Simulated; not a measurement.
# V2Te4Ag, PBE: a self-consistent calculation at fixed positions

Program: an electronic-structure code (development build), plane waves with its own PAW datasets. The cell is a known structure type with other elements put in, at an estimated volume. It was generated, and needn't be a real material.

## Input

Lengths are in Å, energies in eV and positions fractional. Keys for the starting density, mixing and convergence are left out.

```yaml
crystal:
  lattice:
    - [4.05313805, 0.0, 0.0]
    - [-2.02656852, 3.51012094, 0.0]
    - [-2.02656852, 1.17004031, 13.07160565]
  atoms:
    - { symbol: V, position: [0.432, 0.568, 0.296], spin: 2, spin_axis: [0.79246, 0.53582, -0.29137] }
    - { symbol: V, position: [0.568, 0.432, 0.704], spin: 2, spin_axis: [-0.04273, -0.94572, 0.32216] }
    - { symbol: Te, position: [0.146, 0.854, 0.438] }
    - { symbol: Te, position: [0.854, 0.146, 0.562] }
    - { symbol: Ag, position: [0.0, 0.0, 0.0] }
    - { symbol: Te, position: [0.284, 0.716, 0.852] }
    - { symbol: Te, position: [0.716, 0.284, 0.148] }
kpoints:
  mp_grid: { grid: [5, 5, 2], shift: [0.0, 0.0, 0.5] }
magnetization:
  noncollinear: true
  spin_orbit: false
scf:
  occupations: { method: fermi_dirac }
hamiltonian:
  pseudopotentials: { kind: paw }
  xc: pbe
basis:
  ecutwfc: 420
```

## Result

- Free energy: -41333.5032 eV per cell, -5904.7862 eV per atom (its zero depends on the PAW datasets)
- Energy extrapolated to zero smearing: -41333.3924 eV per cell
- Valence electrons: 109
- k-points at the start of the run: 15
- Spin: spinor wavefunctions
- Total spin moment of the cell: about (0.0, 0.0, 0.0) μB

Electrons near each atom are the smooth valence density's integral over a sphere (radii in Å: V 1.40, Te 1.40, Ag 1.40). The spheres may overlap, only waves up to 11 Å⁻¹ are summed, and the values aren't ionic charges. The spin moments are the program's own, under a smooth weight round each atom that overlaps its neighbours', so an atom can show some of a neighbour's spin and they needn't add up to the total.

| Atom | Electrons | Spin moment (x, y, z), μB |
|---|---|---|
| V 1 | 11.67 | 0.96, 1.71, -0.71 |
| V 2 | 11.67 | -0.97, -1.71, 0.71 |
| Te 3 | 14.19 | -0.03, -0.06, 0.03 |
| Te 4 | 14.19 | 0.04, 0.06, -0.03 |
| Ag 5 | 17.91 | 0.00, 0.00, 0.00 |
| Te 6 | 14.05 | 0.05, 0.09, -0.04 |
| Te 7 | 14.05 | -0.05, -0.09, 0.04 |

Long-wave Fourier components of the smooth valence density, as its integral over the cell times exp(-iG·r), in electrons:

| h k l | d, Å | Re | Im |
|---|---|---|---|
| 0 0 1 | 13.072 | 1.26 | 0.00 |
| 0 0 2 | 6.536 | 9.74 | 0.00 |
| 0 0 3 | 4.357 | -1.14 | 0.00 |
| 0 1 0 | 3.496 | 5.60 | 0.00 |
| 1 0 0 | 3.496 | 5.60 | 0.00 |
| 1 -1 -1 | 3.496 | 5.60 | 0.00 |
| 0 1 1 | 3.455 | 1.23 | 0.00 |
| 1 0 -1 | 3.455 | 1.23 | 0.00 |
| 1 -1 0 | 3.455 | 1.23 | 0.00 |
| 0 1 -1 | 3.305 | 6.86 | 0.00 |
| 1 -1 -2 | 3.305 | 6.86 | 0.00 |
| 1 0 1 | 3.305 | 6.86 | 0.00 |
| 0 0 4 | 3.268 | 3.67 | 0.00 |
| 0 1 2 | 3.204 | 2.62 | 0.00 |

This state isn't known to be the ground state.
